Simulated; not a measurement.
# RhCs2Cl6, r2SCAN: a self-consistent calculation at fixed positions

Program: an electronic-structure code (development build), plane waves with its own PAW datasets. The cell is a known structure type with other elements put in, at an estimated volume. It was generated, and needn't be a real material.

## Input

Lengths are in Å, energies in eV and positions fractional. Keys for the starting density, mixing and convergence are left out.

```yaml
crystal:
  lattice:
    - [0.0, 5.049741, 5.049741]
    - [5.049741, 0.0, 5.049741]
    - [5.049741, 5.049741, 0.0]
  atoms:
    - { symbol: Rh, position: [0.0, 0.0, 0.0] }
    - { symbol: Cs, position: [0.25, 0.25, 0.25] }
    - { symbol: Cs, position: [0.75, 0.75, 0.75] }
    - { symbol: Cl, position: [0.77, 0.23, 0.23] }
    - { symbol: Cl, position: [0.23, 0.77, 0.23] }
    - { symbol: Cl, position: [0.23, 0.77, 0.77] }
    - { symbol: Cl, position: [0.77, 0.23, 0.77] }
    - { symbol: Cl, position: [0.23, 0.23, 0.77] }
    - { symbol: Cl, position: [0.77, 0.77, 0.23] }
kpoints:
  mp_grid: { grid: [3, 3, 3], shift: [0.0, 0.0, 0.0] }
magnetization:
  spin_polarized: false
scf:
  occupations: { method: fermi_dirac }
  lower_state_search: "off"
hamiltonian:
  pseudopotentials: { kind: paw }
  xc: r2scan
basis:
  ecutwfc: 500
```

## Result

- Free energy: -24301.7271 eV per cell, -2700.1919 eV per atom (its zero depends on the PAW datasets)
- Energy extrapolated to zero smearing: -24301.6034 eV per cell
- Valence electrons: 77
- k-points at the start of the run: 4
- Spin: not polarised

Electrons near each atom are the smooth valence density's integral over a sphere (radii in Å: Rh 1.40, Cs 1.40, Cl 1.28). The spheres may overlap, only waves up to 11 Å⁻¹ are summed, and the values aren't ionic charges.

| Atom | Electrons |
|---|---|
| Rh 1 | 16.37 |
| Cs 2 | 6.69 |
| Cs 3 | 6.69 |
| Cl 4 | 6.23 |
| Cl 5 | 6.23 |
| Cl 6 | 6.23 |
| Cl 7 | 6.23 |
| Cl 8 | 6.23 |
| Cl 9 | 6.23 |

Long-wave Fourier components of the smooth valence density, as the integral over the cell of the density times exp(-iG·r), in electrons:

| h k l | d, Å | Re | Im |
|---|---|---|---|
| 0 0 1 | 5.831 | 19.1 | 0.00 |
| 0 1 0 | 5.831 | 19.1 | 0.00 |
| 1 0 0 | 5.831 | 19.1 | 0.00 |
| 1 1 1 | 5.831 | 19.1 | 0.00 |
| 0 1 1 | 5.050 | 13.7 | 0.00 |
| 1 0 1 | 5.050 | 13.7 | 0.00 |
| 1 1 0 | 5.050 | 13.7 | 0.00 |
| 0 1 -1 | 3.571 | 11.8 | 0.00 |
| 1 0 -1 | 3.571 | 11.8 | 0.00 |
| 1 1 2 | 3.571 | 11.8 | 0.00 |
| 1 2 1 | 3.571 | 11.8 | 0.00 |
| 1 -1 0 | 3.571 | 11.8 | 0.00 |
| 2 1 1 | 3.571 | 11.8 | 0.00 |
| 1 2 2 | 3.045 | 9.79 | 0.00 |

This state isn't known to be the ground state.
